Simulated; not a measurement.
# LaO6Ba2Ru, a composed functional: a self-consistent calculation at fixed positions

Program: an electronic-structure code (development build), plane waves with its own PAW datasets. The cell is strained, with displaced atoms. It was generated, and needn't be a real material.

## Input

Lengths are in Å, energies in eV and positions fractional. Keys for the starting density, mixing and convergence are left out.

```yaml
crystal:
  lattice:
    - [2.984932, 2.982295, 4.174937]
    - [2.941459, -2.90224, 4.165143]
    - [6.033619, 0.046423, -0.0411]
  atoms:
    - { symbol: La, position: [0.498215, 0.508202, 0.002231] }
    - { symbol: O, position: [0.2214, 0.740821, 0.278632] }
    - { symbol: O, position: [0.787774, 0.262289, 0.685502] }
    - { symbol: O, position: [0.788361, 0.264762, 0.226931] }
    - { symbol: O, position: [0.197663, 0.749229, 0.764287] }
    - { symbol: Ba, position: [0.762648, 0.737689, 0.244604] }
    - { symbol: Ba, position: [0.254781, 0.257715, 0.744236] }
    - { symbol: Ru, position: [0.99644, 0.989211, 0.492447] }
    - { symbol: O, position: [0.253234, 0.183557, 0.279609] }
    - { symbol: O, position: [0.732581, 0.816454, 0.738837] }
kpoints:
  mp_grid: { grid: [4, 4, 4], shift: [0.5, 0.0, 0.0] }
magnetization:
  spin_polarized: false
scf:
  occupations: { method: methfessel_paxton, width: 0.0143 }
  lower_state_search: "off"
hamiltonian:
  pseudopotentials: { kind: paw }
  xc: { exchange: rpw86, correlation: lda }
basis:
  ecutwfc: 420
```

## Result

- Free energy: -27975.7449 eV per cell, -2797.5745 eV per atom (its zero depends on the PAW datasets)
- Energy extrapolated to zero smearing: -27975.7450 eV per cell
- Valence electrons: 83
- k-points at the start of the run: 32
- Spin: not polarised

Electrons near each atom are the smooth valence density's integral over a sphere (radii in Å: La 1.40, O 0.95, Ba 1.40, Ru 1.40). The spheres may overlap, only waves up to 11 Å⁻¹ are summed, and the values aren't ionic charges.

| Atom | Electrons |
|---|---|
| La 1 | 8.64 |
| O 2 | 5.80 |
| O 3 | 5.73 |
| O 4 | 5.75 |
| O 5 | 5.72 |
| Ba 6 | 7.40 |
| Ba 7 | 7.39 |
| Ru 8 | 15.95 |
| O 9 | 5.74 |
| O 10 | 5.79 |

Long-wave Fourier components of the smooth valence density, as the integral over the cell of the density times exp(-iG·r), in electrons:

| h k l | d, Å | Re | Im |
|---|---|---|---|
| 0 0 1 | 4.942 | -8.75 | -0.93 |
| 1 1 1 | 4.851 | -10.8 | -2.09 |
| 1 0 0 | 4.829 | 10.4 | 0.23 |
| 0 1 0 | 4.802 | 7.82 | 1.20 |
| 1 0 1 | 4.244 | -17.7 | -1.03 |
| 1 1 0 | 4.190 | 17.5 | 0.41 |
| 0 1 1 | 4.180 | -17.6 | 1.42 |
| 1 1 2 | 3.016 | 11.8 | -1.12 |
| 0 1 -1 | 2.996 | -12.1 | 0.97 |
| 1 0 -1 | 2.986 | -11.7 | 0.41 |
| 2 1 1 | 2.968 | -12.0 | -0.47 |
| 1 -1 0 | 2.942 | 10.1 | -0.88 |
| 1 2 1 | 2.933 | -12.1 | -0.92 |
| 1 0 2 | 2.582 | 9.98 | 1.38 |

This state isn't known to be the ground state.
